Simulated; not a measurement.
# Bi4Fe4O12, PBE: a self-consistent calculation at fixed positions

Program: an electronic-structure code (development build), plane waves with its own PAW datasets. The cell matches entry 2102911 of the Crystallography Open Database, at 1.000 times its volume per atom.

## Input

Lengths are in Å, energies in eV and positions fractional. Keys for the starting density, mixing and convergence are left out.

```yaml
crystal:
  lattice:
    - [2.79526077, -1.61385097, 9.27405744]
    - [-2.79526077, 1.61384097, 4.63702872]
    - [2.79526077, 4.84153292, 0.0]
  atoms:
    - { symbol: Bi, position: [0.0, 0.0, 0.0] }
    - { symbol: Bi, position: [0.5, 0.0, 0.5] }
    - { symbol: Bi, position: [0.0, 0.5, 0.5] }
    - { symbol: Bi, position: [0.5, 0.5, 0.0] }
    - { symbol: Fe, position: [0.22084, 0.22084, 0.0] }
    - { symbol: Fe, position: [0.72084, 0.22084, 0.5] }
    - { symbol: Fe, position: [0.22084, 0.72084, 0.5] }
    - { symbol: Fe, position: [0.72084, 0.72084, 0.0] }
    - { symbol: O, position: [0.16774, 0.52289, 0.23245] }
    - { symbol: O, position: [0.66774, 0.52289, 0.73245] }
    - { symbol: O, position: [0.22909, 0.40019, 0.7062] }
    - { symbol: O, position: [0.72909, 0.40019, 0.2062] }
    - { symbol: O, position: [0.46154, 0.93529, 0.06135] }
    - { symbol: O, position: [0.96154, 0.93529, 0.56135] }
    - { symbol: O, position: [0.16774, 0.02289, 0.26755] }
    - { symbol: O, position: [0.66774, 0.02289, 0.76755] }
    - { symbol: O, position: [0.22909, 0.90019, 0.7938] }
    - { symbol: O, position: [0.72909, 0.90019, 0.2938] }
    - { symbol: O, position: [0.46154, 0.43529, 0.43865] }
    - { symbol: O, position: [0.96154, 0.43529, 0.93865] }
kpoints:
  mp_grid: { grid: [3, 4, 3], shift: [0.5, 0.0, 0.0] }
magnetization:
  spin_polarized: true
scf:
  occupations: { method: cold, width: 0.0209 }
hamiltonian:
  pseudopotentials: { kind: paw }
  xc: pbe
basis:
  ecutwfc: 420
```

## Result

- Free energy: -74311.9107 eV per cell, -3715.5955 eV per atom (its zero depends on the PAW datasets)
- Energy extrapolated to zero smearing: -74311.9107 eV per cell
- Valence electrons: 196
- k-points at the start of the run: 19 (the crystal's symmetry wasn't imposed)
- Spin: collinear
- Total spin moment of the cell: about 0.0 μB

Electrons near each atom are the smooth valence density's integral over a sphere (radii in Å: Bi 1.40, Fe 1.40, O 0.95). The spheres may overlap, only waves up to 11 Å⁻¹ are summed, and the values aren't ionic charges. The spin moments are the program's own, from other spheres that don't overlap.

| Atom | Electrons | Spin moment, μB |
|---|---|---|
| Bi 1 | 12.63 | 0.00 |
| Bi 2 | 12.63 | 0.00 |
| Bi 3 | 12.63 | 0.00 |
| Bi 4 | 12.63 | 0.00 |
| Fe 5 | 15.90 | 3.47 |
| Fe 6 | 15.90 | 3.47 |
| Fe 7 | 15.90 | -3.47 |
| Fe 8 | 15.90 | -3.47 |
| O 9 | 5.66 | 0.06 |
| O 10 | 5.66 | 0.06 |
| O 11 | 5.66 | 0.06 |
| O 12 | 5.66 | 0.06 |
| O 13 | 5.66 | 0.06 |
| O 14 | 5.66 | 0.06 |
| O 15 | 5.66 | -0.06 |
| O 16 | 5.66 | -0.06 |
| O 17 | 5.66 | -0.06 |
| O 18 | 5.66 | -0.06 |
| O 19 | 5.66 | -0.06 |
| O 20 | 5.66 | -0.06 |

Long-wave Fourier components of the smooth valence density, as its integral over the cell times exp(-iG·r), in electrons:

| h k l | d, Å | Re | Im |
|---|---|---|---|
| 1 1 -1 | 3.974 | -20.1 | -31.7 |
| 2 0 0 | 3.974 | -20.1 | -31.7 |
| 1 1 1 | 3.974 | -20.1 | -31.7 |
| 3 1 -1 | 2.825 | 52.7 | 17.0 |
| 3 1 1 | 2.825 | 52.7 | 17.0 |
| 2 2 0 | 2.825 | 52.7 | 17.0 |
| 1 -1 1 | 2.795 | 53.1 | 0.00 |
| 0 0 2 | 2.795 | 53.1 | 0.00 |
| 1 -1 -1 | 2.795 | 53.1 | 0.00 |
| 2 1 -2 | 2.394 | -16.8 | 13.5 |
| 3 0 -1 | 2.394 | 16.8 | -13.5 |
| 3 0 1 | 2.394 | -16.8 | 13.5 |
| 1 2 -1 | 2.394 | 16.8 | -13.5 |
| 2 1 2 | 2.394 | 16.8 | -13.5 |

This state isn't known to be the ground state.
